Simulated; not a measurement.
# Hf8Zr4, PBE: a self-consistent calculation at fixed positions

Program: an electronic-structure code (development build), plane waves with its own PAW datasets. The cell is a known structure type with other elements put in, then strained and with its atoms displaced. It was generated, and needn't be a real material.

## Input

Lengths are in Å, energies in eV and positions fractional. Keys for the starting density, mixing and convergence are left out.

```yaml
crystal:
  lattice:
    - [2.813249, 4.876751, -0.00078]
    - [-2.811585, 4.87579, 0.000966]
    - [-0.002831, 0.000174, 9.130721]
  atoms:
    - { symbol: Hf, position: [0.829167, 0.821853, 0.246264] }
    - { symbol: Hf, position: [0.168421, 0.664143, 0.749124] }
    - { symbol: Hf, position: [0.340527, 0.829076, 0.255446] }
    - { symbol: Hf, position: [0.170996, 0.166575, 0.744359] }
    - { symbol: Hf, position: [0.838496, 0.339052, 0.248229] }
    - { symbol: Hf, position: [0.659805, 0.170979, 0.744538] }
    - { symbol: Zr, position: [0.336999, 0.332639, 0.056779] }
    - { symbol: Zr, position: [0.663808, 0.675393, 0.558567] }
    - { symbol: Zr, position: [0.311797, 0.344789, 0.439479] }
    - { symbol: Zr, position: [0.677536, 0.659279, 0.944202] }
    - { symbol: Hf, position: [0.997884, 0.988602, 0.999233] }
    - { symbol: Hf, position: [0.001813, 0.002449, 0.502177] }
kpoints:
  mp_grid: { grid: [4, 4, 2], shift: [0.5, 0.5, 0.5] }
magnetization:
  spin_polarized: false
scf:
  occupations: { method: fermi_dirac }
  lower_state_search: "off"
hamiltonian:
  pseudopotentials: { kind: paw }
  xc: pbe
basis:
  ecutwfc: 420
```

## Result

- Free energy: -142502.1603 eV per cell, -11875.1800 eV per atom (its zero depends on the PAW datasets)
- Energy extrapolated to zero smearing: -142501.7701 eV per cell
- Valence electrons: 256
- k-points at the start of the run: 16
- Spin: not polarised

Electrons near each atom are the smooth valence density's integral over a sphere (radii in Å: Hf 1.40, Zr 1.40). The spheres may overlap, only waves up to 11 Å⁻¹ are summed, and the values aren't ionic charges.

| Atom | Electrons |
|---|---|
| Hf 1 | 24.40 |
| Hf 2 | 24.41 |
| Hf 3 | 24.38 |
| Hf 4 | 24.39 |
| Hf 5 | 24.39 |
| Hf 6 | 24.39 |
| Zr 7 | 9.98 |
| Zr 8 | 9.99 |
| Zr 9 | 10.00 |
| Zr 10 | 9.98 |
| Hf 11 | 24.34 |
| Hf 12 | 24.39 |

Long-wave Fourier components of the smooth valence density, as its integral over the cell times exp(-iG·r), in electrons:

| h k l | d, Å | Re | Im |
|---|---|---|---|
| 0 0 1 | 9.131 | -1.69 | 0.26 |
| 1 1 0 | 4.876 | 42.7 | -0.23 |
| 1 0 0 | 4.873 | 47.1 | -0.66 |
| 0 1 0 | 4.872 | 44.1 | 2.57 |
| 0 0 2 | 4.565 | -60.1 | -3.58 |
| 1 1 1 | 4.301 | -28.9 | 6.33 |
| 1 1 -1 | 4.301 | 28.8 | 0.44 |
| 1 0 -1 | 4.300 | -27.1 | 3.29 |
| 0 1 1 | 4.299 | 26.9 | 4.31 |
| 1 0 1 | 4.298 | 27.4 | 2.28 |
| 0 1 -1 | 4.297 | -29.3 | -0.48 |
| 1 1 2 | 3.333 | 13.3 | 2.56 |
| 1 1 -2 | 3.333 | 10.3 | 1.97 |
| 1 0 -2 | 3.333 | 8.76 | 1.22 |

This state isn't known to be the ground state.
